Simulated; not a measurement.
# SbMg2, a composed functional: a self-consistent calculation at fixed positions

Program: an electronic-structure code (development build), plane waves with its own PAW datasets. The cell is a known structure type with other elements put in, then strained and with its atoms displaced. It was generated, and needn't be a real material.

## Input

Lengths are in Å, energies in eV and positions fractional. Keys for the starting density, mixing and convergence are left out.

```yaml
crystal:
  lattice:
    - [-0.071488, 3.406486, 3.212254]
    - [3.452134, -0.088372, 3.229137]
    - [3.422685, 3.393921, -0.058923]
  atoms:
    - { symbol: Sb, position: [0.905988, 0.999118, 0.028877] }
    - { symbol: Mg, position: [0.26232, 0.215585, 0.311602] }
    - { symbol: Mg, position: [0.708902, 0.727117, 0.756548] }
kpoints:
  mp_grid: { grid: [5, 5, 5], shift: [0.5, 0.5, 0.5] }
magnetization:
  spin_polarized: false
scf:
  occupations: { method: fermi_dirac, width: 0.0304 }
  lower_state_search: "off"
hamiltonian:
  pseudopotentials: { kind: paw }
  xc: { exchange: { rpw86: 0.38, b88: 0.62 }, correlation: pbe }
basis:
  ecutwfc: 420
```

## Result

- Free energy: -10374.3676 eV per cell, -3458.1225 eV per atom (its zero depends on the PAW datasets)
- Energy extrapolated to zero smearing: -10374.3651 eV per cell
- Valence electrons: 35
- k-points at the start of the run: 63
- Spin: not polarised

Electrons near each atom are the smooth valence density's integral over a sphere (radii in Å: Sb 1.40, Mg 1.40). The spheres may overlap, only waves up to 11 Å⁻¹ are summed, and the values aren't ionic charges.

| Atom | Electrons |
|---|---|
| Sb 1 | 13.30 |
| Mg 2 | 8.98 |
| Mg 3 | 8.91 |

Long-wave Fourier components of the smooth valence density, as its integral over the cell times exp(-iG·r), in electrons:

| h k l | d, Å | Re | Im |
|---|---|---|---|
| 0 1 0 | 3.958 | 11.4 | 0.16 |
| 1 0 0 | 3.930 | 6.30 | 5.81 |
| 0 0 1 | 3.918 | 7.93 | -1.36 |
| 1 1 1 | 3.825 | 14.5 | 4.58 |
| 0 1 1 | 3.472 | -5.04 | -1.26 |
| 1 0 1 | 3.443 | -4.89 | 5.71 |
| 1 1 0 | 3.249 | -6.08 | 1.49 |
| 1 -1 0 | 2.481 | 18.8 | 2.97 |
| 1 1 2 | 2.409 | 18.2 | -0.14 |
| 0 1 -1 | 2.390 | 18.5 | 6.10 |
| 1 0 -1 | 2.388 | 17.2 | 8.75 |
| 1 2 1 | 2.357 | 18.2 | 5.69 |
| 2 1 1 | 2.336 | 14.8 | 7.45 |
| 1 -1 -1 | 2.099 | 4.79 | 4.24 |

This state isn't known to be the ground state.
